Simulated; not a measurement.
# Ni2Na2N2, B3LYP: a self-consistent calculation at fixed positions

Program: an electronic-structure code (development build), plane waves with its own PAW datasets. The cell is a known structure type with other elements put in, at an estimated volume. It was generated, and needn't be a real material.

## Input

Lengths are in Å, energies in eV and positions fractional. Keys for the starting density, mixing and convergence are left out.

```yaml
crystal:
  lattice:
    - [1.521834, 2.63589, 0.0]
    - [-1.521834, 2.63589, 0.0]
    - [0.0, 0.0, 9.95356]
  atoms:
    - { symbol: Ni, position: [0.0, 0.0, 4.0e-05], spin: 1.4 }
    - { symbol: Ni, position: [0.0, 0.0, 0.50004], spin: -1.4 }
    - { symbol: Na, position: [0.3333, 0.3334, 0.2466] }
    - { symbol: Na, position: [0.6666, 0.6667, 0.7466] }
    - { symbol: "N", position: [0.6667, 0.6666, 0.098] }
    - { symbol: "N", position: [0.3334, 0.3333, 0.598] }
  symmetry: { detect: false, time_reversal: true }
kpoints:
  mp_grid: { grid: [7, 7, 2], shift: [0, 0, 0] }
magnetization:
  spin_polarized: true
scf:
  occupations: { method: gaussian, width: 0.0148 }
hamiltonian:
  pseudopotentials: { kind: paw }
  xc: b3lyp
basis:
  ecutwfc: 420
```

## Result

- Free energy: -15439.3035 eV per cell, -2573.2172 eV per atom (its zero depends on the PAW datasets)
- Valence electrons: 64
- Spin: collinear
- Total spin moment of the cell: about 0.0 μB

Electrons near each atom are the smooth valence density's integral over a sphere (radii in Å: Ni 1.38, Na 1.40, N 1.02). The spheres may overlap, only waves up to 11 Å⁻¹ are summed, and the values aren't ionic charges. The spin moments are the program's own, from other spheres that don't overlap.

| Atom | Electrons | Spin moment, μB |
|---|---|---|
| Ni 1 | 17.74 | 0.64 |
| Ni 2 | 17.74 | -0.64 |
| Na 3 | 8.54 | 0.01 |
| Na 4 | 8.54 | -0.01 |
| N 5 | 4.71 | -0.22 |
| N 6 | 4.71 | 0.21 |

Long-wave Fourier components of the smooth valence density, as its integral over the cell times exp(-iG·r), in electrons:

| h k l | d, Å | Re | Im |
|---|---|---|---|
| 0 0 2 | 4.977 | 19.4 | -9.11 |
| 0 1 0 | 2.636 | 16.0 | 0.00 |
| 1 0 0 | 2.636 | 16.0 | 0.00 |
| 1 1 0 | 2.636 | 16.0 | 0.00 |
| 0 1 1 | 2.548 | -7.77 | 3.87 |
| 0 1 -1 | 2.548 | 7.77 | 3.86 |
| 1 0 1 | 2.548 | -7.77 | 3.86 |
| 1 0 -1 | 2.548 | 7.78 | 3.87 |
| 1 1 1 | 2.548 | 7.77 | -3.87 |
| 1 1 -1 | 2.548 | -7.77 | -3.87 |
| 0 0 4 | 2.488 | 32.2 | -2.25 |
| 0 1 2 | 2.329 | 28.6 | 2.64 |
| 0 1 -2 | 2.329 | 28.6 | -2.65 |
| 1 0 2 | 2.329 | 28.6 | 2.64 |

This state isn't known to be the ground state.
